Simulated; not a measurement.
# Bi2O9SrTa2, PBE: a self-consistent calculation at fixed positions

Program: an electronic-structure code (development build), plane waves with its own PAW datasets. The cell is strained, with displaced atoms. It was generated, and needn't be a real material.

## Input

Lengths are in Å, energies in eV and positions fractional. Keys for the starting density, mixing and convergence are left out.

```yaml
crystal:
  lattice:
    - [-1.97673222, 2.06016989, 12.78132795]
    - [2.05222635, -2.00322906, 12.78422584]
    - [1.96938679, 1.99588363, -12.7724342]
  atoms:
    - { symbol: Bi, position: [0.21489708, 0.19276412, 0.01139435] }
    - { symbol: Bi, position: [0.8059588, 0.82302498, 0.03241185] }
    - { symbol: O, position: [0.50413661, 0.48798155, 0.99062454] }
    - { symbol: O, position: [0.35046423, 0.34257728, 0.99284883] }
    - { symbol: O, position: [0.64799381, 0.66019151, 0.99950996] }
    - { symbol: Sr, position: [0.97493591, 0.97405153, 0.94228011] }
    - { symbol: O, position: [0.74895583, 0.25805154, 0.49903871] }
    - { symbol: O, position: [0.23791342, 0.77248633, 0.51638405] }
    - { symbol: O, position: [0.57549731, 0.08257532, 0.49663008] }
    - { symbol: O, position: [0.06537603, 0.57969686, 0.49515157] }
    - { symbol: O, position: [0.41240321, 0.9248349, 0.49243904] }
    - { symbol: O, position: [0.91114943, 0.42022096, 0.47840167] }
    - { symbol: Ta, position: [0.41919682, 0.43468248, 0.0190981] }
    - { symbol: Ta, position: [0.58398687, 0.59267848, 0.00396666] }
kpoints:
  mp_grid: { grid: [5, 5, 6], shift: [0.0, 0.5, 0.5] }
magnetization:
  spin_polarized: false
scf:
  occupations: { method: fermi_dirac, width: 0.0649 }
  lower_state_search: "off"
hamiltonian:
  pseudopotentials: { kind: paw }
  xc: pbe
basis:
  ecutwfc: 420
```

## Result

- Free energy: -53317.7633 eV per cell, -3808.4117 eV per atom (its zero depends on the PAW datasets)
- Energy extrapolated to zero smearing: -53317.7625 eV per cell
- Valence electrons: 120
- k-points at the start of the run: 75
- Spin: not polarised

Electrons near each atom are the smooth valence density's integral over a sphere (radii in Å: Bi 1.40, O 0.95, Sr 1.40, Ta 1.40). The spheres may overlap, only waves up to 11 Å⁻¹ are summed, and the values aren't ionic charges.

| Atom | Electrons |
|---|---|
| Bi 1 | 12.44 |
| Bi 2 | 12.48 |
| O 3 | 5.70 |
| O 4 | 5.80 |
| O 5 | 5.79 |
| Sr 6 | 8.02 |
| O 7 | 5.60 |
| O 8 | 5.60 |
| O 9 | 5.76 |
| O 10 | 5.74 |
| O 11 | 5.76 |
| O 12 | 5.74 |
| Ta 13 | 12.21 |
| Ta 14 | 12.09 |

Long-wave Fourier components of the smooth valence density, as the integral over the cell of the density times exp(-iG·r), in electrons:

| h k l | d, Å | Re | Im |
|---|---|---|---|
| 1 1 -1 | 12.783 | 2.17 | -1.21 |
| 2 2 -2 | 6.391 | 4.64 | 0.71 |
| 3 3 -3 | 4.261 | -21.1 | 1.02 |
| 1 0 0 | 4.009 | -13.8 | 1.22 |
| 0 1 -1 | 4.003 | -12.4 | -0.63 |
| 0 1 0 | 3.976 | -11.1 | 1.26 |
| 1 0 -1 | 3.969 | -16.5 | -1.23 |
| 2 1 -1 | 3.669 | -4.22 | 1.30 |
| 1 2 -2 | 3.656 | -4.05 | -3.78 |
| 1 2 -1 | 3.645 | -6.34 | 0.44 |
| 2 1 -2 | 3.629 | -2.90 | -2.51 |
| 4 4 -4 | 3.196 | -12.8 | -1.34 |
| 3 2 -2 | 3.184 | 30.3 | -0.74 |
| 2 3 -3 | 3.171 | 29.5 | 0.02 |

This state isn't known to be the ground state.
